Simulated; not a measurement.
# Lu2Br2O4H4, r2SCAN with spin-orbit coupling: a self-consistent calculation at fixed positions

Program: an electronic-structure code (development build), plane waves with its own PAW datasets. The cell is a known structure type with other elements put in, then strained and with its atoms displaced. It was generated, and needn't be a real material.

## Input

Lengths are in Å, energies in eV and positions fractional. Keys for the starting density, mixing and convergence are left out.

```yaml
crystal:
  lattice:
    - [6.331625, 0.224249, -0.080446]
    - [0.127404, 3.641466, -0.061813]
    - [-1.808989, -0.172533, 6.628317]
  atoms:
    - { symbol: Lu, position: [0.290743, 0.243739, 0.130912] }
    - { symbol: Lu, position: [0.726174, 0.76838, 0.885022] }
    - { symbol: Br, position: [0.221383, 0.750039, 0.430497] }
    - { symbol: Br, position: [0.762484, 0.25253, 0.586562] }
    - { symbol: O, position: [0.119748, 0.763371, 0.915391] }
    - { symbol: O, position: [0.901902, 0.242631, 0.095845] }
    - { symbol: H, position: [0.150948, 0.727819, 0.770041] }
    - { symbol: H, position: [0.878102, 0.221668, 0.235881] }
    - { symbol: O, position: [0.545844, 0.729584, 0.16537] }
    - { symbol: O, position: [0.455134, 0.252222, 0.858087] }
    - { symbol: H, position: [0.656269, 0.737592, 0.312074] }
    - { symbol: H, position: [0.344139, 0.250206, 0.686822] }
kpoints:
  mp_grid: { grid: [3, 5, 3], shift: [0.0, 0.5, 0.5] }
magnetization:
  noncollinear: true
  spin_orbit: true
scf:
  occupations: { method: gaussian, width: 0.0229 }
hamiltonian:
  pseudopotentials: { kind: paw_fr }
  xc: r2scan
basis:
  ecutwfc: 500
```

## Result

- Free energy: -37367.9312 eV per cell, -3113.9943 eV per atom (its zero depends on the PAW datasets)
- Energy extrapolated to zero smearing: -37367.9312 eV per cell
- Valence electrons: 92
- k-points at the start of the run: 23
- Spin: spinor wavefunctions, with every site's spin moment under 0.01 μB

Electrons near each atom are the smooth valence density's integral over a sphere (radii in Å: Lu 1.40, Br 1.40, O 0.95, H 0.66). The spheres may overlap, only waves up to 11 Å⁻¹ are summed, and the values aren't ionic charges.

| Atom | Electrons |
|---|---|
| Lu 1 | 22.74 |
| Lu 2 | 22.72 |
| Br 3 | 6.20 |
| Br 4 | 6.22 |
| O 5 | 5.79 |
| O 6 | 5.84 |
| H 7 | 0.82 |
| H 8 | 0.92 |
| O 9 | 5.79 |
| O 10 | 5.70 |
| H 11 | 0.86 |
| H 12 | 0.65 |

Long-wave Fourier components of the smooth valence density, as its integral over the cell times exp(-iG·r), in electrons:

| h k l | d, Å | Re | Im |
|---|---|---|---|
| 0 0 1 | 6.602 | 37.7 | -1.87 |
| 1 0 0 | 6.079 | -9.42 | -0.14 |
| 1 0 -1 | 5.244 | 19.8 | -0.34 |
| 1 0 1 | 3.964 | -27.9 | 2.43 |
| 0 1 0 | 3.633 | 2.76 | -0.15 |
| 1 0 -2 | 3.305 | 28.5 | 0.96 |
| 0 0 2 | 3.301 | 3.53 | -0.26 |
| 0 1 -1 | 3.228 | 21.3 | -0.68 |
| 1 1 0 | 3.203 | -24.3 | 2.81 |
| 0 1 1 | 3.140 | -16.6 | 1.84 |
| 2 0 -1 | 3.102 | -21.5 | 3.84 |
| 1 1 -1 | 3.100 | -16.7 | 1.01 |
| 1 -1 0 | 3.041 | 25.3 | -0.62 |
| 2 0 0 | 3.040 | -28.3 | 2.52 |

This state isn't known to be the ground state.
